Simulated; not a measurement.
# F8Ir4Co4, PBE: a self-consistent calculation at fixed positions

Program: an electronic-structure code (development build), plane waves with its own PAW datasets. The cell is a known structure type with other elements put in, then strained and with its atoms displaced. It was generated, and needn't be a real material.

## Input

Lengths are in Å, energies in eV and positions fractional. Keys for the starting density, mixing and convergence are left out.

```yaml
crystal:
  lattice:
    - [6.498573, 0.006506, -0.061208]
    - [0.00502, 4.979438, -0.010743]
    - [-2.937931, -0.014772, 5.594928]
  atoms:
    - { symbol: F, position: [0.170703, 0.769921, 0.094739] }
    - { symbol: F, position: [0.817071, 0.252334, 0.411701] }
    - { symbol: F, position: [0.823367, 0.244376, 0.918166] }
    - { symbol: F, position: [0.174365, 0.750873, 0.587157] }
    - { symbol: F, position: [0.73135, 0.734799, 0.640241] }
    - { symbol: F, position: [0.295458, 0.252821, 0.871752] }
    - { symbol: F, position: [0.271178, 0.252911, 0.369983] }
    - { symbol: F, position: [0.723478, 0.766855, 0.129149] }
    - { symbol: Ir, position: [0.500983, 0.466482, 0.205754] }
    - { symbol: Ir, position: [0.509942, 0.974662, 0.30528] }
    - { symbol: Ir, position: [0.509118, 0.510784, 0.806486] }
    - { symbol: Ir, position: [0.488208, 0.015478, 0.703394] }
    - { symbol: Co, position: [0.369579, 0.63617, 0.432674] }
    - { symbol: Co, position: [0.607889, 0.156462, 0.054381] }
    - { symbol: Co, position: [0.61775, 0.361199, 0.560163] }
    - { symbol: Co, position: [0.386767, 0.861164, 0.932695] }
kpoints:
  mp_grid: { grid: [3, 4, 3], shift: [0.0, 0.0, 0.5] }
magnetization:
  spin_polarized: false
scf:
  occupations: { method: fermi_dirac }
  lower_state_search: "off"
hamiltonian:
  pseudopotentials: { kind: paw }
  xc: pbe
basis:
  ecutwfc: 420
```

## Result

- Free energy: -74675.0471 eV per cell, -4667.1904 eV per atom (its zero depends on the PAW datasets)
- Energy extrapolated to zero smearing: -74674.7745 eV per cell
- Valence electrons: 192
- k-points at the start of the run: 19
- Spin: not polarised

Electrons near each atom are the smooth valence density's integral over a sphere (radii in Å: F 0.96, Ir 1.40, Co 1.39). The spheres may overlap, only waves up to 11 Å⁻¹ are summed, and the values aren't ionic charges.

| Atom | Electrons |
|---|---|
| F 1 | 6.68 |
| F 2 | 6.73 |
| F 3 | 6.71 |
| F 4 | 6.72 |
| F 5 | 6.74 |
| F 6 | 6.84 |
| F 7 | 6.76 |
| F 8 | 6.76 |
| Ir 9 | 17.11 |
| Ir 10 | 16.77 |
| Ir 11 | 16.99 |
| Ir 12 | 17.06 |
| Co 13 | 18.66 |
| Co 14 | 19.55 |
| Co 15 | 18.98 |
| Co 16 | 19.12 |

Long-wave Fourier components of the smooth valence density, as its integral over the cell times exp(-iG·r), in electrons:

| h k l | d, Å | Re | Im |
|---|---|---|---|
| 1 0 0 | 5.725 | -96.0 | -0.05 |
| 0 0 1 | 5.567 | 0.46 | 0.15 |
| 1 0 -1 | 5.498 | -1.86 | 2.68 |
| 0 1 0 | 4.979 | -0.62 | -2.28 |
| 1 -1 0 | 3.758 | -25.9 | -5.43 |
| 1 1 0 | 3.757 | 26.8 | 2.28 |
| 0 1 -1 | 3.719 | 19.6 | -2.35 |
| 0 1 1 | 3.704 | 18.3 | -0.87 |
| 1 1 -1 | 3.698 | -20.9 | 2.05 |
| 1 -1 -1 | 3.683 | -19.1 | -1.53 |
| 1 0 1 | 3.288 | -2.48 | 0.25 |
| 2 0 -1 | 3.246 | 7.65 | -0.52 |
| 1 0 -2 | 3.159 | -16.0 | 4.91 |
| 2 0 0 | 2.863 | 11.5 | -0.10 |

This state isn't known to be the ground state.
